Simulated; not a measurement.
# Fe2B2O6, a composed functional: a self-consistent calculation at fixed positions

Program: an electronic-structure code (development build), plane waves with its own PAW datasets. The cell is disordered. It was generated, and needn't be a real material.

## Input

Lengths are in Å, energies in eV and positions fractional. Keys for the starting density, mixing and convergence are left out.

```yaml
crystal:
  lattice:
    - [4.488231, 0.278916, 0.517068]
    - [-0.009347, 4.143734, 0.117374]
    - [0.773027, 0.485109, 5.054176]
  atoms:
    - { symbol: Fe, position: [0.442922, 0.848111, 0.294199] }
    - { symbol: Fe, position: [0.898609, 0.641418, 0.503653] }
    - { symbol: B, position: [0.144902, 0.155095, 0.642319] }
    - { symbol: B, position: [0.711333, 0.115644, 0.877565] }
    - { symbol: O, position: [0.571962, 0.242098, 0.556964] }
    - { symbol: O, position: [0.932861, 0.754442, 0.042619] }
    - { symbol: O, position: [0.245036, 0.45304, 0.003149] }
    - { symbol: O, position: [0.445095, 0.85827, 0.746338] }
    - { symbol: O, position: [0.483476, 0.347076, 0.237094] }
    - { symbol: O, position: [0.642626, 0.570769, 0.931198] }
kpoints:
  mp_grid: { grid: [4, 5, 4], shift: [0.0, 0.5, 0.5] }
magnetization:
  spin_polarized: false
scf:
  occupations: { method: fermi_dirac }
  lower_state_search: "off"
hamiltonian:
  pseudopotentials: { kind: paw }
  xc:
    exchange: { pbe: { weight: 1.0, kappa: 1.081, mu: 0.1449 } }
    correlation: pbe
basis:
  ecutwfc: 420
```

## Result

- Free energy: -12556.3537 eV per cell, -1255.6354 eV per atom (its zero depends on the PAW datasets)
- Energy extrapolated to zero smearing: -12556.1334 eV per cell
- Valence electrons: 74
- k-points at the start of the run: 40
- Spin: not polarised

Electrons near each atom are the smooth valence density's integral over a sphere (radii in Å: Fe 1.40, B 1.15, O 0.95). The spheres may overlap, only waves up to 11 Å⁻¹ are summed, and the values aren't ionic charges.

| Atom | Electrons |
|---|---|
| Fe 1 | 15.61 |
| Fe 2 | 15.35 |
| B 3 | 2.38 |
| B 4 | 2.44 |
| O 5 | 5.51 |
| O 6 | 5.40 |
| O 7 | 5.36 |
| O 8 | 5.48 |
| O 9 | 5.49 |
| O 10 | 5.51 |

Long-wave Fourier components of the smooth valence density, as its integral over the cell times exp(-iG·r), in electrons:

| h k l | d, Å | Re | Im |
|---|---|---|---|
| 0 0 1 | 4.919 | -7.00 | -7.32 |
| 1 0 0 | 4.359 | -13.7 | 4.43 |
| 0 1 0 | 4.112 | -6.87 | 18.6 |
| 1 0 1 | 3.794 | -7.64 | 2.60 |
| 0 1 1 | 3.340 | 3.00 | -4.91 |
| 1 1 0 | 3.039 | -13.4 | -0.79 |
| 0 1 -1 | 2.998 | -7.33 | -1.31 |
| 1 1 1 | 2.958 | 7.54 | 3.12 |
| 1 -1 0 | 2.946 | -5.79 | -10.3 |
| 1 0 -1 | 2.906 | 2.64 | -13.0 |
| 1 -1 1 | 2.645 | 11.2 | 14.0 |
| 0 0 2 | 2.459 | 6.04 | 2.38 |
| 1 0 2 | 2.433 | 22.1 | 4.80 |
| 1 -1 -1 | 2.424 | 7.55 | 7.37 |

This state isn't known to be the ground state.
